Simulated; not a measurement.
# Fe2TiSn, BLYP: a self-consistent calculation at fixed positions

Program: an electronic-structure code (development build), plane waves with its own PAW datasets. The cell matches entry 1523643 of the Crystallography Open Database, at 1.026 times its volume per atom.

## Input

Lengths are in Å, energies in eV and positions fractional. Keys for the starting density, mixing and convergence are left out.

```yaml
crystal:
  lattice:
    - [0.0, 3.05996941, 3.05996941]
    - [3.05996941, 0.0, 3.05996941]
    - [3.05996941, 3.05996941, 0.0]
  atoms:
    - { symbol: Fe, position: [0.25, 0.25, 0.25] }
    - { symbol: Fe, position: [0.75, 0.75, 0.75] }
    - { symbol: Ti, position: [0.5, 0.5, 0.5] }
    - { symbol: Sn, position: [0.0, 0.0, 0.0] }
kpoints:
  mp_grid: { grid: [5, 5, 5], shift: [0.0, 0.0, 0.0] }
magnetization:
  spin_polarized: false
scf:
  occupations: { method: methfessel_paxton, width: 0.0474 }
  lower_state_search: "off"
hamiltonian:
  pseudopotentials: { kind: paw }
  xc: blyp
basis:
  ecutwfc: 420
```

## Result

- Free energy: -17523.3741 eV per cell, -4380.8435 eV per atom (its zero depends on the PAW datasets)
- Energy extrapolated to zero smearing: -17523.3740 eV per cell
- Valence electrons: 58
- k-points at the start of the run: 10
- Spin: not polarised

Electrons near each atom are the smooth valence density's integral over a sphere (radii in Å: Fe 1.40, Ti 1.40, Sn 1.40). The spheres may overlap, only waves up to 11 Å⁻¹ are summed, and the values aren't ionic charges.

| Atom | Electrons |
|---|---|
| Fe 1 | 15.87 |
| Fe 2 | 15.87 |
| Ti 3 | 11.09 |
| Sn 4 | 12.66 |

Long-wave Fourier components of the smooth valence density, as its integral over the cell times exp(-iG·r), in electrons:

| h k l | d, Å | Re | Im |
|---|---|---|---|
| 0 0 1 | 3.533 | 1.06 | 0.00 |
| 0 1 0 | 3.533 | 1.06 | 0.00 |
| 1 0 0 | 3.533 | 1.06 | 0.00 |
| 1 1 1 | 3.533 | 1.06 | 0.00 |
| 0 1 1 | 3.060 | -7.55 | 0.00 |
| 1 0 1 | 3.060 | -7.55 | 0.00 |
| 1 1 0 | 3.060 | -7.55 | 0.00 |
| 0 1 -1 | 2.164 | 29.2 | 0.00 |
| 1 0 -1 | 2.164 | 29.2 | 0.00 |
| 1 1 2 | 2.164 | 29.2 | 0.00 |
| 1 -1 0 | 2.164 | 29.2 | 0.00 |
| 1 2 1 | 2.164 | 29.2 | 0.00 |
| 2 1 1 | 2.164 | 29.2 | 0.00 |
| 0 1 2 | 1.845 | 0.35 | 0.00 |

This state isn't known to be the ground state.
